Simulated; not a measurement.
# V2Fe2O8, a composed functional: a self-consistent calculation at fixed positions

Program: an electronic-structure code (development build), plane waves with its own PAW datasets. The cell is a known structure type with other elements put in, then strained and with its atoms displaced. It was generated, and needn't be a real material.

## Input

Lengths are in Å, energies in eV and positions fractional. Keys for the starting density, mixing and convergence are left out.

```yaml
crystal:
  lattice:
    - [4.90606, -0.137959, -0.290222]
    - [-0.166132, 5.698987, 0.155792]
    - [-0.318897, 0.135793, 4.797029]
  atoms:
    - { symbol: V, position: [0.988923, 0.203039, 0.249794] }
    - { symbol: V, position: [0.987725, 0.809406, 0.729496] }
    - { symbol: Fe, position: [0.505257, 0.329672, 0.748293] }
    - { symbol: Fe, position: [0.491731, 0.67298, 0.225726] }
    - { symbol: O, position: [0.196223, 0.132607, 0.565648] }
    - { symbol: O, position: [0.795055, 0.094971, 0.913234] }
    - { symbol: O, position: [0.759988, 0.892459, 0.424495] }
    - { symbol: O, position: [0.221187, 0.890931, 0.091012] }
    - { symbol: O, position: [0.263422, 0.377372, 0.09367] }
    - { symbol: O, position: [0.740446, 0.386317, 0.408156] }
    - { symbol: O, position: [0.731659, 0.626371, 0.905328] }
    - { symbol: O, position: [0.266874, 0.63893, 0.594494] }
kpoints:
  mp_grid: { grid: [4, 3, 4], shift: [0.5, 0.5, 0.0] }
magnetization:
  spin_polarized: false
scf:
  occupations: { method: fermi_dirac }
  lower_state_search: "off"
hamiltonian:
  pseudopotentials: { kind: paw }
  xc:
    exchange: { pbe: { weight: 1.0, kappa: 0.602, mu: 0.1735 } }
    correlation: lyp
basis:
  ecutwfc: 420
```

## Result

- Free energy: -19227.0649 eV per cell, -1602.2554 eV per atom (its zero depends on the PAW datasets)
- Energy extrapolated to zero smearing: -19226.8739 eV per cell
- Valence electrons: 106
- k-points at the start of the run: 24
- Spin: not polarised

Electrons near each atom are the smooth valence density's integral over a sphere (radii in Å: V 1.40, Fe 1.40, O 0.95). The spheres may overlap, only waves up to 11 Å⁻¹ are summed, and the values aren't ionic charges.

| Atom | Electrons |
|---|---|
| V 1 | 13.34 |
| V 2 | 13.08 |
| Fe 3 | 15.52 |
| Fe 4 | 15.81 |
| O 5 | 5.67 |
| O 6 | 5.58 |
| O 7 | 5.65 |
| O 8 | 5.54 |
| O 9 | 5.59 |
| O 10 | 5.55 |
| O 11 | 5.59 |
| O 12 | 5.52 |

Long-wave Fourier components of the smooth valence density, as the integral over the cell of the density times exp(-iG·r), in electrons:

| h k l | d, Å | Re | Im |
|---|---|---|---|
| 0 1 0 | 5.686 | -4.82 | 0.29 |
| 1 0 0 | 4.871 | -3.82 | 1.42 |
| 0 0 1 | 4.765 | -0.05 | -0.24 |
| 1 -1 0 | 3.798 | 22.2 | 2.87 |
| 0 1 1 | 3.747 | 1.61 | 1.48 |
| 1 0 -1 | 3.637 | -0.75 | -0.71 |
| 1 1 0 | 3.608 | 22.0 | -0.92 |
| 0 1 -1 | 3.565 | -3.73 | 0.85 |
| 1 0 1 | 3.215 | -4.73 | -0.14 |
| 1 -1 -1 | 3.178 | -32.3 | -0.60 |
| 1 1 -1 | 2.962 | 33.5 | -1.75 |
| 0 2 0 | 2.843 | -21.6 | 1.34 |
| 1 -1 1 | 2.799 | 32.4 | 4.57 |
| 1 1 1 | 2.798 | -31.9 | -1.42 |

This state isn't known to be the ground state. Spin polarisation was switched off, and a magnetic state may lie much lower.
